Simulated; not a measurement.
# In6Ge2N2, r2SCAN: a self-consistent calculation at fixed positions

Program: an electronic-structure code (development build), plane waves with its own PAW datasets. The cell is a known structure type with other elements put in, at an estimated volume. It was generated, and needn't be a real material.

## Input

Lengths are in Å, energies in eV and positions fractional. Keys for the starting density, mixing and convergence are left out.

```yaml
crystal:
  lattice:
    - [6.426319, 0.0, 0.0]
    - [0.0, 6.426319, 0.0]
    - [0.0, 0.0, 4.796724]
  atoms:
    - { symbol: In, position: [0.2041, 0.7041, 0.0655] }
    - { symbol: In, position: [0.7041, 0.7959, 0.9345] }
    - { symbol: In, position: [0.7959, 0.2959, 0.0655] }
    - { symbol: In, position: [0.2959, 0.2041, 0.9345] }
    - { symbol: Ge, position: [0.0, 0.5, 0.548] }
    - { symbol: Ge, position: [0.5, 0.0, 0.452] }
    - { symbol: In, position: [0.0, 0.0, 0.5] }
    - { symbol: In, position: [0.5, 0.5, 0.5] }
    - { symbol: "N", position: [0.0, 0.0, 0.0] }
    - { symbol: "N", position: [0.5, 0.5, 0.0] }
kpoints:
  mp_grid: { grid: [3, 3, 4], shift: [0.0, 0.0, 0.5] }
magnetization:
  spin_polarized: false
scf:
  occupations: { method: fermi_dirac }
  lower_state_search: "off"
hamiltonian:
  pseudopotentials: { kind: paw }
  xc: r2scan
basis:
  ecutwfc: 500
```

## Result

- Free energy: -43041.9786 eV per cell, -4304.1979 eV per atom (its zero depends on the PAW datasets)
- Energy extrapolated to zero smearing: -43041.9410 eV per cell
- Valence electrons: 116
- k-points at the start of the run: 6
- Spin: not polarised

Electrons near each atom are the smooth valence density's integral over a sphere (radii in Å: In 1.40, Ge 1.40, N 1.02). The spheres may overlap, only waves up to 11 Å⁻¹ are summed, and the values aren't ionic charges.

| Atom | Electrons |
|---|---|
| In 1 | 11.43 |
| In 2 | 11.43 |
| In 3 | 11.43 |
| In 4 | 11.43 |
| Ge 5 | 12.75 |
| Ge 6 | 12.75 |
| In 7 | 11.43 |
| In 8 | 11.43 |
| N 9 | 4.74 |
| N 10 | 4.74 |

Long-wave Fourier components of the smooth valence density, as its integral over the cell times exp(-iG·r), in electrons:

| h k l | d, Å | Re | Im |
|---|---|---|---|
| 0 0 1 | 4.797 | 2.82 | 0.00 |
| 1 1 0 | 4.544 | 1.80 | 0.00 |
| 1 -1 0 | 4.544 | 1.80 | 0.00 |
| 0 1 1 | 3.844 | 0.00 | -2.39 |
| 0 1 -1 | 3.844 | 0.00 | 2.39 |
| 1 0 1 | 3.844 | 0.00 | 2.39 |
| 1 0 -1 | 3.844 | 0.00 | -2.39 |
| 1 1 1 | 3.299 | 8.12 | -12.0 |
| 1 1 -1 | 3.299 | 8.12 | 12.0 |
| 1 -1 1 | 3.299 | 8.12 | 12.0 |
| 1 -1 -1 | 3.299 | 8.12 | -12.0 |
| 0 2 0 | 3.213 | 16.6 | 0.00 |
| 2 0 0 | 3.213 | 16.6 | 0.00 |
| 1 2 0 | 2.874 | -15.2 | 0.00 |

This state isn't known to be the ground state.
